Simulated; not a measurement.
# Fe2Li2As2, a composed functional: a self-consistent calculation at fixed positions

Program: an electronic-structure code (development build), plane waves with its own PAW datasets. The cell is a known structure type with other elements put in, at an estimated volume. It was generated, and needn't be a real material.

## Input

Lengths are in Å, energies in eV and positions fractional. Keys for the starting density, mixing and convergence are left out.

```yaml
crystal:
  lattice:
    - [3.785698, 0.0, 0.0]
    - [0.0, 3.785698, 0.0]
    - [0.0, 0.0, 6.17753]
  atoms:
    - { symbol: Fe, position: [0.0, 0.0, 0.0] }
    - { symbol: Fe, position: [0.5, 0.5, 0.0] }
    - { symbol: Li, position: [0.5, 0.0, 0.76] }
    - { symbol: Li, position: [0.0, 0.5, 0.24] }
    - { symbol: As, position: [0.5, 0.0, 0.24] }
    - { symbol: As, position: [0.0, 0.5, 0.76] }
kpoints:
  mp_grid: { grid: [3, 3, 2], shift: [0, 0, 0] }
magnetization:
  spin_polarized: false
scf:
  occupations: { method: fermi_dirac, width: 0.1405 }
hamiltonian:
  pseudopotentials: { kind: paw }
  xc: { exchange: pbesol, correlation: pbesol, exx: { coeff: 0.289 } }
basis:
  ecutwfc: 420
```

## Result

The hybrid ran on the mesh above. Its free energy and density were then corrected to a 5×5×3 mesh, by adding the change that a PBEsol run showed between the two meshes.

- Free energy: -18978.4037 eV per cell, -3163.0673 eV per atom (its zero depends on the PAW datasets)
- Valence electrons: 68
- k-points at the start of the run: 6
- Spin: not polarised

Electrons near each atom are the smooth valence density's integral over a sphere (radii in Å: Fe 1.40, Li 1.40, As 1.40). The spheres may overlap, only waves up to 11 Å⁻¹ are summed, and the values aren't ionic charges.

| Atom | Electrons |
|---|---|
| Fe 1 | 16.18 |
| Fe 2 | 16.18 |
| Li 3 | 3.21 |
| Li 4 | 3.21 |
| As 5 | 14.27 |
| As 6 | 14.27 |

Long-wave Fourier components of the smooth valence density, as its integral over the cell times exp(-iG·r), in electrons:

| h k l | d, Å | Re | Im |
|---|---|---|---|
| 0 0 1 | 6.178 | 31.5 | 0.00 |
| 0 1 1 | 3.228 | 0.00 | -17.1 |
| 0 1 -1 | 3.228 | 0.00 | 17.1 |
| 1 0 1 | 3.228 | 0.00 | 17.1 |
| 1 0 -1 | 3.228 | 0.00 | -17.1 |
| 0 0 2 | 3.089 | -0.69 | 0.00 |
| 1 1 0 | 2.677 | -0.61 | 0.00 |
| 1 -1 0 | 2.677 | -0.61 | 0.00 |
| 1 1 1 | 2.456 | 18.8 | 0.00 |
| 1 1 -1 | 2.456 | 18.8 | 0.00 |
| 1 -1 1 | 2.456 | 18.8 | 0.00 |
| 1 -1 -1 | 2.456 | 18.8 | 0.00 |
| 0 1 2 | 2.393 | 0.00 | -1.60 |
| 0 1 -2 | 2.393 | 0.00 | 1.60 |

This state isn't known to be the ground state.
